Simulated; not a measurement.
# Ir2Sn8Li2SbF6Na, PBE: a self-consistent calculation at fixed positions

Program: an electronic-structure code (development build), plane waves with its own PAW datasets. The cell is a stack of two films. It was generated, and needn't be a real material.

## Input

Lengths are in Å, energies in eV and positions fractional. Keys for the starting density, mixing and convergence are left out.

```yaml
crystal:
  lattice:
    - [6.645627, 0.002724, 0.002511]
    - [2.966788, 5.520638, 0.001922]
    - [0.004315, 0.001659, 11.414244]
  atoms:
    - { symbol: Ir, position: [0.506079, 0.699963, 0.535309] }
    - { symbol: Ir, position: [0.28096, 0.318364, 0.226177] }
    - { symbol: Sn, position: [0.926509, 0.33871, 0.095188] }
    - { symbol: Sn, position: [0.167509, 0.983038, 0.395081] }
    - { symbol: Sn, position: [0.301715, 0.439704, 0.506911] }
    - { symbol: Sn, position: [0.042814, 0.778353, 0.207065] }
    - { symbol: Sn, position: [0.791036, 0.226408, 0.556179] }
    - { symbol: Sn, position: [0.551212, 0.436825, 0.220777] }
    - { symbol: Sn, position: [0.645872, 0.977567, 0.34579] }
    - { symbol: Sn, position: [0.402837, 0.876203, 0.043996] }
    - { symbol: Li, position: [0.938165, 0.494453, 0.389728] }
    - { symbol: Li, position: [0.660223, 0.118695, 0.079448] }
    - { symbol: Sb, position: [0.593774, 0.034458, 0.670558] }
    - { symbol: F, position: [0.874266, 0.864051, 0.720074] }
    - { symbol: F, position: [0.029808, 0.575743, 0.920066] }
    - { symbol: F, position: [0.614579, 0.540423, 0.907596] }
    - { symbol: F, position: [0.408529, 0.944085, 0.760404] }
    - { symbol: F, position: [0.450941, 0.31285, 0.720841] }
    - { symbol: F, position: [0.053683, 0.102392, 0.929263] }
    - { symbol: Na, position: [0.238532, 0.74143, 0.829891] }
kpoints:
  mp_grid: { grid: [3, 3, 2], shift: [0.5, 0.0, 0.5] }
magnetization:
  spin_polarized: false
scf:
  occupations: { method: fermi_dirac }
  lower_state_search: "off"
hamiltonian:
  pseudopotentials: { kind: paw }
  xc: pbe
basis:
  ecutwfc: 420
```

## Result

- Free energy: -85287.4923 eV per cell, -4264.3746 eV per atom (its zero depends on the PAW datasets)
- Energy extrapolated to zero smearing: -85287.3958 eV per cell
- Valence electrons: 218
- k-points at the start of the run: 9
- Spin: not polarised

Electrons near each atom are the smooth valence density's integral over a sphere (radii in Å: Ir 1.40, Sn 1.40, Li 1.40, Sb 1.40, F 0.96, Na 1.40). The spheres may overlap, only waves up to 11 Å⁻¹ are summed, and the values aren't ionic charges.

| Atom | Electrons |
|---|---|
| Ir 1 | 15.91 |
| Ir 2 | 16.26 |
| Sn 3 | 12.14 |
| Sn 4 | 12.30 |
| Sn 5 | 12.28 |
| Sn 6 | 12.39 |
| Sn 7 | 12.45 |
| Sn 8 | 12.71 |
| Sn 9 | 12.28 |
| Sn 10 | 12.01 |
| Li 11 | 2.82 |
| Li 12 | 2.85 |
| Sb 13 | 15.05 |
| F 14 | 6.84 |
| F 15 | 6.60 |
| F 16 | 6.61 |
| F 17 | 6.76 |
| F 18 | 6.96 |
| F 19 | 6.64 |
| Na 20 | 8.35 |

Long-wave Fourier components of the smooth valence density, as its integral over the cell times exp(-iG·r), in electrons:

| h k l | d, Å | Re | Im |
|---|---|---|---|
| 0 0 1 | 11.414 | -13.9 | -16.2 |
| 1 0 0 | 5.853 | -26.5 | -13.4 |
| 0 0 2 | 5.707 | -5.85 | -14.2 |
| 1 1 0 | 5.531 | 10.8 | 4.14 |
| 0 1 0 | 5.519 | 8.43 | -1.51 |
| 1 0 1 | 5.209 | 12.1 | -21.1 |
| 1 0 -1 | 5.207 | 35.1 | 5.46 |
| 1 1 1 | 4.979 | -2.79 | -17.0 |
| 1 1 -1 | 4.976 | -5.50 | -20.9 |
| 0 1 1 | 4.970 | -23.2 | 16.5 |
| 0 1 -1 | 4.968 | 3.84 | -8.23 |
| 1 0 2 | 4.087 | 22.0 | 18.4 |
| 1 0 -2 | 4.085 | -10.4 | -10.9 |
| 1 1 2 | 3.973 | 21.1 | -45.1 |

This state isn't known to be the ground state.
